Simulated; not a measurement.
# Bi2Mg2Ba, PBE0: a self-consistent calculation at fixed positions

Program: an electronic-structure code (development build), plane waves with its own PAW datasets. The cell matches entry 7221204 of the Crystallography Open Database, at 0.987 times its volume per atom.

## Input

Lengths are in Å, energies in eV and positions fractional. Keys for the starting density, mixing and convergence are left out.

```yaml
crystal:
  lattice:
    - [2.419091, 4.189985, 0.0]
    - [-2.419091, 4.189985, 0.0]
    - [0.0, 0.0, 8.183099]
  atoms:
    - { symbol: Bi, position: [0.3333, 0.3334, 0.2641] }
    - { symbol: Bi, position: [0.6667, 0.6666, 0.7359] }
    - { symbol: Mg, position: [0.3333, 0.3334, 0.6274] }
    - { symbol: Mg, position: [0.6667, 0.6666, 0.3726] }
    - { symbol: Ba, position: [0.0, 0.0, 0.0] }
kpoints:
  mp_grid: { grid: [3, 3, 1], shift: [0, 0, 0] }
magnetization:
  spin_polarized: false
scf:
  occupations: { method: cold, width: 0.0139 }
hamiltonian:
  pseudopotentials: { kind: paw }
  xc: pbe0
basis:
  ecutwfc: 420
```

## Result

The hybrid ran on the mesh above. Its free energy and density were then corrected to a 4×4×3 mesh, by adding the change that a PBE run showed between the two meshes.

- Free energy: -34599.9684 eV per cell, -6919.9937 eV per atom (its zero depends on the PAW datasets)
- Valence electrons: 60
- k-points at the start of the run: 4
- Spin: not polarised

Electrons near each atom are the smooth valence density's integral over a sphere (radii in Å: Bi 1.40, Mg 1.40, Ba 1.40). The spheres may overlap, only waves up to 11 Å⁻¹ are summed, and the values aren't ionic charges.

| Atom | Electrons |
|---|---|
| Bi 1 | 13.05 |
| Bi 2 | 13.05 |
| Mg 3 | 8.84 |
| Mg 4 | 8.84 |
| Ba 5 | 7.35 |

Long-wave Fourier components of the smooth valence density, as its integral over the cell times exp(-iG·r), in electrons:

| h k l | d, Å | Re | Im |
|---|---|---|---|
| 0 0 1 | 8.183 | -7.07 | 0.00 |
| 0 1 0 | 4.190 | -13.3 | 0.00 |
| 1 0 0 | 4.190 | -13.3 | 0.00 |
| 1 1 0 | 4.190 | -13.3 | 0.00 |
| 0 0 2 | 4.091 | -15.8 | 0.00 |
| 0 1 1 | 3.729 | 3.64 | 0.00 |
| 0 1 -1 | 3.729 | 18.3 | 0.00 |
| 1 0 1 | 3.729 | 3.63 | 0.00 |
| 1 0 -1 | 3.729 | 18.3 | 0.00 |
| 1 1 1 | 3.729 | 18.3 | 0.00 |
| 1 1 -1 | 3.729 | 3.63 | 0.00 |
| 0 1 2 | 2.927 | 1.31 | 0.00 |
| 0 1 -2 | 2.927 | 20.8 | 0.00 |
| 1 0 2 | 2.927 | 1.29 | 0.00 |

This state isn't known to be the ground state.
